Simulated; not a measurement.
# Ba2Co4O4, PBE: a self-consistent calculation at fixed positions

Program: an electronic-structure code (development build), plane waves with its own PAW datasets. The cell is a known structure type with other elements put in, then strained and with its atoms displaced. It was generated, and needn't be a real material.

## Input

Lengths are in Å, energies in eV and positions fractional. Keys for the starting density, mixing and convergence are left out.

```yaml
crystal:
  lattice:
    - [0.018107, 5.554769, -0.012638]
    - [5.595384, 0.018107, -0.037904]
    - [2.840078, 2.797552, -4.94251]
  atoms:
    - { symbol: Ba, position: [0.88024, 0.12298, 0.738545] }
    - { symbol: Ba, position: [0.112982, 0.862632, 0.262667] }
    - { symbol: Co, position: [0.510007, 0.520598, 0.997474] }
    - { symbol: Co, position: [0.491197, 0.018925, 0.499569] }
    - { symbol: Co, position: [0.001651, 0.498519, 0.993936] }
    - { symbol: Co, position: [0.504424, 0.513696, 0.489373] }
    - { symbol: O, position: [0.378952, 0.146602, 0.728134] }
    - { symbol: O, position: [0.118088, 0.396301, 0.227295] }
    - { symbol: O, position: [0.615697, 0.88284, 0.27084] }
    - { symbol: O, position: [0.861804, 0.628802, 0.767908] }
kpoints:
  mp_grid: { grid: [4, 4, 4], shift: [0.5, 0.5, 0.0] }
magnetization:
  spin_polarized: true
scf:
  occupations: { method: fermi_dirac }
hamiltonian:
  pseudopotentials: { kind: paw }
  xc: pbe
basis:
  ecutwfc: 420
```

## Result

- Free energy: -34674.3937 eV per cell, -3467.4394 eV per atom (its zero depends on the PAW datasets)
- Energy extrapolated to zero smearing: -34674.2564 eV per cell
- Valence electrons: 112
- k-points at the start of the run: 32
- Spin: collinear
- Total spin moment of the cell: about 8.0 μB

Electrons near each atom are the smooth valence density's integral over a sphere (radii in Å: Ba 1.40, Co 1.39, O 0.95). The spheres may overlap, only waves up to 11 Å⁻¹ are summed, and the values aren't ionic charges. The spin moments are the program's own, from other spheres that don't overlap.

| Atom | Electrons | Spin moment, μB |
|---|---|---|
| Ba 1 | 7.44 | 0.00 |
| Ba 2 | 7.44 | 0.00 |
| Co 3 | 17.10 | 1.64 |
| Co 4 | 17.19 | 1.68 |
| Co 5 | 17.31 | 1.68 |
| Co 6 | 17.13 | 1.68 |
| O 7 | 5.76 | 0.14 |
| O 8 | 5.75 | 0.14 |
| O 9 | 5.74 | 0.14 |
| O 10 | 5.81 | 0.14 |

Long-wave Fourier components of the smooth valence density, as its integral over the cell times exp(-iG·r), in electrons:

| h k l | d, Å | Re | Im |
|---|---|---|---|
| 0 0 1 | 4.917 | -1.03 | -0.23 |
| 0 1 1 | 4.891 | -22.3 | 2.72 |
| 1 0 1 | 4.846 | 22.2 | 2.05 |
| 0 1 0 | 4.835 | -21.8 | 1.66 |
| 1 0 0 | 4.827 | -20.8 | 0.90 |
| 1 1 1 | 3.955 | -0.14 | -3.22 |
| 1 -1 0 | 3.929 | 0.06 | -0.45 |
| 1 1 2 | 3.101 | 10.4 | -2.94 |
| 1 -1 -1 | 3.079 | -10.8 | 1.42 |
| 1 1 0 | 3.063 | -11.1 | -1.77 |
| 1 -1 1 | 3.060 | 10.3 | 4.05 |
| 0 1 2 | 2.845 | -31.5 | -1.61 |
| 1 0 2 | 2.829 | -30.6 | -1.46 |
| 1 0 -1 | 2.817 | 29.6 | 0.24 |

This state isn't known to be the ground state.
